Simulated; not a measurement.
# CdNiO3, PBE0: a self-consistent calculation at fixed positions

Program: an electronic-structure code (development build), plane waves with its own PAW datasets. The cell is a known structure type with other elements put in, at an estimated volume. It was generated, and needn't be a real material.

## Input

Lengths are in Å, energies in eV and positions fractional. Keys for the starting density, mixing and convergence are left out.

```yaml
crystal:
  lattice:
    - [3.689034, 0.0, 0.0]
    - [0.0, 3.689034, 0.0]
    - [0.0, 0.0, 3.689034]
  atoms:
    - { symbol: Cd, position: [0.0, 0.0, 0.0] }
    - { symbol: Ni, position: [0.5, 0.5, 0.5], spin: 2.0 }
    - { symbol: O, position: [0.0, 0.0, 0.5] }
    - { symbol: O, position: [0.5, 0.0, 0.0] }
    - { symbol: O, position: [0.0, 0.5, 0.0] }
kpoints:
  mp_grid: { grid: [3, 3, 3], shift: [0, 0, 0] }
magnetization:
  spin_polarized: true
scf:
  occupations: { method: fermi_dirac }
hamiltonian:
  pseudopotentials: { kind: paw }
  xc: pbe0
basis:
  ecutwfc: 420
```

## Result

The hybrid ran on the mesh above. Its free energy and density were then corrected to a 5×5×5 mesh, by adding the change that a PBE run showed between the two meshes.

- Free energy: -15785.0281 eV per cell, -3157.0056 eV per atom (its zero depends on the PAW datasets)
- Valence electrons: 56
- Spin: collinear
- Total spin moment of the cell: about 2.0 μB

Electrons near each atom are the smooth valence density's integral over a sphere (radii in Å: Cd 1.40, Ni 1.38, O 0.95). The spheres may overlap, only waves up to 11 Å⁻¹ are summed, and the values aren't ionic charges. The spin moments are the program's own, from other spheres that don't overlap.

| Atom | Electrons | Spin moment, μB |
|---|---|---|
| Cd 1 | 21.08 | 0.00 |
| Ni 2 | 16.50 | 1.79 |
| O 3 | 5.84 | 0.03 |
| O 4 | 5.84 | 0.03 |
| O 5 | 5.83 | 0.06 |

Long-wave Fourier components of the smooth valence density, as its integral over the cell times exp(-iG·r), in electrons:

| h k l | d, Å | Re | Im |
|---|---|---|---|
| 0 0 1 | 3.689 | 5.48 | 0.00 |
| 0 1 0 | 3.689 | 5.49 | 0.00 |
| 1 0 0 | 3.689 | 5.48 | 0.00 |
| 0 1 1 | 2.608 | 20.4 | 0.00 |
| 0 1 -1 | 2.608 | 20.4 | 0.00 |
| 1 0 1 | 2.608 | 20.4 | 0.00 |
| 1 0 -1 | 2.608 | 20.3 | 0.00 |
| 1 1 0 | 2.608 | 20.4 | 0.00 |
| 1 -1 0 | 2.608 | 20.4 | 0.00 |
| 1 1 1 | 2.130 | -10.9 | 0.00 |
| 1 1 -1 | 2.130 | -11.0 | 0.00 |
| 1 -1 1 | 2.130 | -10.9 | 0.00 |
| 1 -1 -1 | 2.130 | -11.0 | 0.00 |
| 0 0 2 | 1.845 | 26.3 | 0.00 |

This state isn't known to be the ground state.
